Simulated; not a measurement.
# EuS, PBE +U: a self-consistent calculation at fixed positions

Program: an electronic-structure code (development build), plane waves with its own PAW datasets. The cell is a known structure type with other elements put in, at an estimated volume. It was generated, and needn't be a real material.

## Input

Lengths are in Å, energies in eV and positions fractional. Keys for the starting density, mixing and convergence are left out.

```yaml
crystal:
  lattice:
    - [0.0, 3.00021016, 3.00021016]
    - [3.00021016, 0.0, 3.00021016]
    - [3.00021016, 3.00021016, 0.0]
  atoms:
    - { symbol: Eu, position: [0.0, 0.0, 0.0], spin: 7.0 }
    - { symbol: S, position: [0.5, 0.5, 0.5] }
kpoints:
  mp_grid: { grid: [5, 5, 5], shift: [0.0, 0.0, 0.0] }
magnetization:
  spin_polarized: true
scf:
  occupations: { method: fermi_dirac }
hamiltonian:
  pseudopotentials: { kind: paw }
  xc: pbe
  hubbard:
    projectors: all-electron-ortho-atomic
    sites: [{ species: Eu, l: f, u_eff: 4.04 }]
basis:
  ecutwfc: 420
```

## Result

- Free energy: -9672.6235 eV per cell, -4836.3117 eV per atom (its zero depends on the PAW datasets)
- Energy extrapolated to zero smearing: -9672.6204 eV per cell
- Valence electrons: 23
- k-points at the start of the run: 10
- Spin: collinear
- Total spin moment of the cell: about 7.0 μB

Electrons near each atom are the smooth valence density's integral over a sphere (radii in Å: Eu 1.40, S 1.32). The spheres may overlap, only waves up to 11 Å⁻¹ are summed, and the values aren't ionic charges. The spin moments are the program's own, from other spheres that don't overlap.

| Atom | Electrons | Spin moment, μB |
|---|---|---|
| Eu 1 | 14.83 | 6.86 |
| S 2 | 5.36 | -0.06 |

Eigenvalues of the Hubbard occupation matrices (spin up; spin down):

- Eu 1 4f: 0.99 0.99 0.99 0.99 0.99 0.99 0.99; 0.00 0.00 0.00 0.00 0.00 0.00 0.00

Long-wave Fourier components of the smooth valence density, as its integral over the cell times exp(-iG·r), in electrons:

| h k l | d, Å | Re | Im |
|---|---|---|---|
| 0 0 1 | 3.464 | 7.61 | 0.00 |
| 0 1 0 | 3.464 | 7.61 | 0.00 |
| 1 0 0 | 3.464 | 7.61 | 0.00 |
| 1 1 1 | 3.464 | 7.61 | 0.00 |
| 0 1 1 | 3.000 | 12.5 | 0.00 |
| 1 0 1 | 3.000 | 12.5 | 0.00 |
| 1 1 0 | 3.000 | 12.5 | 0.00 |
| 0 1 -1 | 2.122 | 7.65 | 0.00 |
| 1 0 -1 | 2.122 | 7.65 | 0.00 |
| 1 1 2 | 2.122 | 7.65 | 0.00 |
| 1 2 1 | 2.122 | 7.65 | 0.00 |
| 1 -1 0 | 2.122 | 7.65 | 0.00 |
| 2 1 1 | 2.122 | 7.65 | 0.00 |
| 0 1 2 | 1.809 | 4.72 | 0.00 |

This state isn't known to be the ground state.
